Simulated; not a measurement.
# TiRb2Hg6, PBE: a self-consistent calculation at fixed positions

Program: an electronic-structure code (development build), plane waves with its own PAW datasets. The cell is a known structure type with other elements put in, then strained and with its atoms displaced. It was generated, and needn't be a real material.

## Input

Lengths are in Å, energies in eV and positions fractional. Keys for the starting density, mixing and convergence are left out.

```yaml
crystal:
  lattice:
    - [-0.017835, 5.036757, 5.010204]
    - [5.002541, -0.020495, 5.012864]
    - [5.000165, 5.037042, -0.01812]
  atoms:
    - { symbol: Ti, position: [0.999257, 0.992894, 0.998895] }
    - { symbol: Rb, position: [0.206788, 0.299698, 0.244483] }
    - { symbol: Rb, position: [0.72614, 0.798623, 0.725159] }
    - { symbol: Hg, position: [0.767025, 0.26122, 0.220086] }
    - { symbol: Hg, position: [0.20794, 0.784261, 0.228968] }
    - { symbol: Hg, position: [0.229308, 0.824136, 0.722251] }
    - { symbol: Hg, position: [0.781083, 0.224221, 0.780797] }
    - { symbol: Hg, position: [0.212693, 0.227314, 0.775295] }
    - { symbol: Hg, position: [0.761637, 0.795383, 0.233994] }
kpoints:
  mp_grid: { grid: [3, 3, 3], shift: [0.0, 0.0, 0.0] }
magnetization:
  spin_polarized: false
scf:
  occupations: { method: fermi_dirac }
  lower_state_search: "off"
hamiltonian:
  pseudopotentials: { kind: paw }
  xc: pbe
basis:
  ecutwfc: 420
```

## Result

- Free energy: -91908.3618 eV per cell, -10212.0402 eV per atom (its zero depends on the PAW datasets)
- Energy extrapolated to zero smearing: -91908.2186 eV per cell
- Valence electrons: 150
- k-points at the start of the run: 14
- Spin: not polarised

Electrons near each atom are the smooth valence density's integral over a sphere (radii in Å: Ti 1.40, Rb 1.40, Hg 1.40). The spheres may overlap, only waves up to 11 Å⁻¹ are summed, and the values aren't ionic charges.

| Atom | Electrons |
|---|---|
| Ti 1 | 12.87 |
| Rb 2 | 7.50 |
| Rb 3 | 7.50 |
| Hg 4 | 18.64 |
| Hg 5 | 18.77 |
| Hg 6 | 18.75 |
| Hg 7 | 18.80 |
| Hg 8 | 18.77 |
| Hg 9 | 18.80 |

Long-wave Fourier components of the smooth valence density, as its integral over the cell times exp(-iG·r), in electrons:

| h k l | d, Å | Re | Im |
|---|---|---|---|
| 0 1 0 | 5.813 | 30.8 | -2.04 |
| 0 0 1 | 5.810 | 19.9 | -0.27 |
| 1 0 0 | 5.809 | 28.6 | 0.98 |
| 1 1 1 | 5.782 | 28.6 | 0.03 |
| 1 0 1 | 5.047 | 32.5 | 4.10 |
| 1 1 0 | 5.021 | 31.3 | -6.68 |
| 0 1 1 | 5.010 | 30.9 | 0.89 |
| 0 1 -1 | 3.567 | -10.6 | -14.7 |
| 1 -1 0 | 3.563 | -6.68 | -0.08 |
| 2 1 1 | 3.552 | -5.37 | -1.11 |
| 1 0 -1 | 3.552 | -8.27 | 4.71 |
| 1 1 2 | 3.549 | -7.99 | -1.47 |
| 1 2 1 | 3.541 | -4.79 | 7.80 |
| 1 -1 1 | 3.046 | 5.12 | 3.39 |

This state isn't known to be the ground state.
